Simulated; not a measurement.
# Sn4Cu4Te3, a composed functional: a self-consistent calculation at fixed positions

Program: an electronic-structure code (development build), plane waves with its own PAW datasets. The cell is disordered. It was generated, and needn't be a real material.

## Input

Lengths are in Å, energies in eV and positions fractional. Keys for the starting density, mixing and convergence are left out.

```yaml
crystal:
  lattice:
    - [5.788973, 0.993754, -2.674491]
    - [-0.030341, 6.695334, 1.041419]
    - [5.407632, -0.347984, 4.022402]
  atoms:
    - { symbol: Sn, position: [0.849704, 0.507149, 0.259619] }
    - { symbol: Sn, position: [0.588891, 0.548989, 0.741318] }
    - { symbol: Cu, position: [0.406697, 0.348051, 0.481457] }
    - { symbol: Cu, position: [0.900165, 0.914518, 0.163375] }
    - { symbol: Cu, position: [0.005488, 0.672521, 0.747494] }
    - { symbol: Cu, position: [0.034831, 0.245213, 0.885842] }
    - { symbol: Te, position: [0.486365, 0.936734, 0.587799] }
    - { symbol: Te, position: [0.1012, 0.050359, 0.489872] }
    - { symbol: Te, position: [0.304741, 0.305594, 0.114654] }
    - { symbol: Sn, position: [0.303579, 0.721044, 0.187331] }
    - { symbol: Sn, position: [0.673424, 0.013286, 0.891807] }
kpoints:
  mp_grid: { grid: [3, 3, 3], shift: [0.5, 0.0, 0.5] }
magnetization:
  spin_polarized: false
scf:
  occupations: { method: fermi_dirac }
  lower_state_search: "off"
hamiltonian:
  pseudopotentials: { kind: paw }
  xc: { exchange: r2scan, correlation: pbe }
basis:
  ecutwfc: 500
```

## Result

- Free energy: -71652.3959 eV per cell, -6513.8542 eV per atom (its zero depends on the PAW datasets)
- Energy extrapolated to zero smearing: -71652.3043 eV per cell
- Valence electrons: 180
- k-points at the start of the run: 14
- Spin: not polarised

Electrons near each atom are the smooth valence density's integral over a sphere (radii in Å: Sn 1.40, Cu 1.40, Te 1.40). The spheres may overlap, only waves up to 11 Å⁻¹ are summed, and the values aren't ionic charges.

| Atom | Electrons |
|---|---|
| Sn 1 | 12.15 |
| Sn 2 | 12.21 |
| Cu 3 | 18.20 |
| Cu 4 | 18.20 |
| Cu 5 | 18.11 |
| Cu 6 | 18.21 |
| Te 7 | 14.09 |
| Te 8 | 14.17 |
| Te 9 | 14.22 |
| Sn 10 | 12.20 |
| Sn 11 | 12.22 |

Long-wave Fourier components of the smooth valence density, as its integral over the cell times exp(-iG·r), in electrons:

| h k l | d, Å | Re | Im |
|---|---|---|---|
| 0 1 0 | 6.752 | 4.82 | -4.34 |
| 0 0 1 | 5.979 | 2.08 | 5.86 |
| 1 0 0 | 5.701 | 14.7 | -10.6 |
| 1 0 1 | 5.626 | 15.2 | 11.4 |
| 1 1 0 | 4.529 | -9.89 | 14.6 |
| 1 1 1 | 4.486 | 7.09 | -6.58 |
| 0 1 -1 | 4.481 | 2.76 | 1.19 |
| 0 1 1 | 4.471 | 0.99 | -2.41 |
| 1 -1 0 | 4.202 | 29.2 | -0.15 |
| 1 -1 1 | 4.175 | -8.64 | 13.4 |
| 1 0 -1 | 3.412 | 31.0 | 12.8 |
| 0 2 0 | 3.376 | 2.58 | 11.6 |
| 1 0 2 | 3.364 | -35.1 | -10.7 |
| 2 0 1 | 3.215 | 30.0 | 37.0 |

This state isn't known to be the ground state.
